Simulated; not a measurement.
# P6Cs2Hf2Ag2, r2SCAN: a self-consistent calculation at fixed positions

Program: an electronic-structure code (development build), plane waves with its own PAW datasets. The cell is a known structure type with other elements put in, at an estimated volume. It was generated, and needn't be a real material.

## Input

Lengths are in Å, energies in eV and positions fractional. Keys for the starting density, mixing and convergence are left out.

```yaml
crystal:
  lattice:
    - [8.17652, 0.0, 0.0]
    - [0.0, 3.832087, 0.0]
    - [-3.617405, 0.0, 9.192726]
  atoms:
    - { symbol: P, position: [0.09686, 0.75, 0.86516] }
    - { symbol: P, position: [0.90314, 0.25, 0.13484] }
    - { symbol: Cs, position: [0.74309, 0.25, 0.71155] }
    - { symbol: Cs, position: [0.25691, 0.75, 0.28845] }
    - { symbol: P, position: [0.45401, 0.25, 0.1274] }
    - { symbol: P, position: [0.54599, 0.75, 0.8726] }
    - { symbol: Hf, position: [0.69567, 0.75, 0.16492] }
    - { symbol: Hf, position: [0.30433, 0.25, 0.83508] }
    - { symbol: P, position: [0.73584, 0.75, 0.4349] }
    - { symbol: P, position: [0.26416, 0.25, 0.5651] }
    - { symbol: Ag, position: [0.07244, 0.75, 0.60204] }
    - { symbol: Ag, position: [0.92756, 0.25, 0.39796] }
kpoints:
  mp_grid: { grid: [3, 5, 2], shift: [0.0, 0.0, 0.5] }
magnetization:
  spin_polarized: false
scf:
  occupations: { method: fermi_dirac, width: 0.0409 }
  lower_state_search: "off"
hamiltonian:
  pseudopotentials: { kind: paw }
  xc: r2scan
basis:
  ecutwfc: 500
```

## Result

- Free energy: -62603.3845 eV per cell, -5216.9487 eV per atom (its zero depends on the PAW datasets)
- Energy extrapolated to zero smearing: -62603.3467 eV per cell
- Valence electrons: 138
- k-points at the start of the run: 9
- Spin: not polarised

Electrons near each atom are the smooth valence density's integral over a sphere (radii in Å: P 1.39, Cs 1.40, Hf 1.40, Ag 1.40). The spheres may overlap, only waves up to 11 Å⁻¹ are summed, and the values aren't ionic charges.

| Atom | Electrons |
|---|---|
| P 1 | 4.42 |
| P 2 | 4.42 |
| Cs 3 | 6.74 |
| Cs 4 | 6.74 |
| P 5 | 4.39 |
| P 6 | 4.39 |
| Hf 7 | 23.98 |
| Hf 8 | 23.98 |
| P 9 | 4.45 |
| P 10 | 4.45 |
| Ag 11 | 18.26 |
| Ag 12 | 18.26 |

Long-wave Fourier components of the smooth valence density, as its integral over the cell times exp(-iG·r), in electrons:

| h k l | d, Å | Re | Im |
|---|---|---|---|
| 0 0 1 | 9.193 | -3.56 | 0.00 |
| 1 0 0 | 7.609 | 13.1 | 0.00 |
| 1 0 -1 | 7.325 | -72.9 | 0.00 |
| 1 0 1 | 5.027 | 6.30 | 0.00 |
| 1 0 -2 | 4.785 | -9.92 | 0.00 |
| 0 0 2 | 4.596 | -17.7 | 0.00 |
| 2 0 -1 | 4.083 | -17.4 | 0.00 |
| 2 0 0 | 3.804 | -20.6 | 0.00 |
| 2 0 -2 | 3.663 | 58.1 | 0.00 |
| 0 1 1 | 3.537 | 18.8 | 0.00 |
| 0 1 -1 | 3.537 | -18.8 | 0.00 |
| 1 1 0 | 3.422 | -18.9 | 0.00 |
| 1 -1 0 | 3.422 | 18.9 | 0.00 |
| 1 0 2 | 3.419 | 33.7 | 0.00 |

This state isn't known to be the ground state.
